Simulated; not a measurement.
# Cs2MoCl6, PBE: a self-consistent calculation at fixed positions

Program: an electronic-structure code (development build), plane waves with its own PAW datasets. The cell is strained, with displaced atoms. It was generated, and needn't be a real material.

## Input

Lengths are in Å, energies in eV and positions fractional. Keys for the starting density, mixing and convergence are left out.

```yaml
crystal:
  lattice:
    - [-0.011125, 5.241226, 5.158629]
    - [5.117363, 0.036318, 5.111186]
    - [5.177567, 5.253987, -0.023886]
  atoms:
    - { symbol: Cs, position: [0.262541, 0.224693, 0.214493] }
    - { symbol: Cs, position: [0.766554, 0.751448, 0.741032] }
    - { symbol: Mo, position: [0.005511, 0.023615, 0.003468] }
    - { symbol: Cl, position: [0.25227, 0.781764, 0.211724] }
    - { symbol: Cl, position: [0.211265, 0.770726, 0.76725] }
    - { symbol: Cl, position: [0.755109, 0.255656, 0.731719] }
    - { symbol: Cl, position: [0.777356, 0.224053, 0.243627] }
    - { symbol: Cl, position: [0.248087, 0.244133, 0.772114] }
    - { symbol: Cl, position: [0.79636, 0.767401, 0.189331] }
kpoints:
  mp_grid: { grid: [3, 3, 3], shift: [0.0, 0.0, 0.0] }
magnetization:
  spin_polarized: false
scf:
  occupations: { method: fermi_dirac }
  lower_state_search: "off"
hamiltonian:
  pseudopotentials: { kind: paw }
  xc: pbe
basis:
  ecutwfc: 420
```

## Result

- Free energy: -22786.6149 eV per cell, -2531.8461 eV per atom (its zero depends on the PAW datasets)
- Energy extrapolated to zero smearing: -22786.4418 eV per cell
- Valence electrons: 74
- k-points at the start of the run: 14
- Spin: not polarised

Electrons near each atom are the smooth valence density's integral over a sphere (radii in Å: Cs 1.40, Mo 1.40, Cl 1.28). The spheres may overlap, only waves up to 11 Å⁻¹ are summed, and the values aren't ionic charges.

| Atom | Electrons |
|---|---|
| Cs 1 | 6.70 |
| Cs 2 | 6.69 |
| Mo 3 | 12.46 |
| Cl 4 | 6.23 |
| Cl 5 | 6.20 |
| Cl 6 | 6.15 |
| Cl 7 | 6.26 |
| Cl 8 | 6.22 |
| Cl 9 | 6.22 |

Long-wave Fourier components of the smooth valence density, as the integral over the cell of the density times exp(-iG·r), in electrons:

| h k l | d, Å | Re | Im |
|---|---|---|---|
| 0 0 1 | 6.014 | 17.4 | 0.51 |
| 1 0 0 | 5.995 | 16.1 | -0.58 |
| 1 1 1 | 5.976 | 8.65 | -2.40 |
| 0 1 0 | 5.921 | 16.1 | -1.70 |
| 1 0 1 | 5.229 | 10.3 | -3.15 |
| 0 1 1 | 5.152 | 10.6 | -2.58 |
| 1 1 0 | 5.146 | 10.5 | -0.90 |
| 1 1 2 | 3.688 | 7.52 | -1.17 |
| 2 1 1 | 3.676 | 8.07 | 0.14 |
| 1 0 -1 | 3.667 | 9.49 | -2.28 |
| 0 1 -1 | 3.659 | 9.40 | 2.65 |
| 1 -1 0 | 3.653 | 8.80 | -2.26 |
| 1 2 1 | 3.616 | 7.43 | -1.74 |
| 1 0 2 | 3.153 | 8.03 | -0.97 |

This state isn't known to be the ground state.
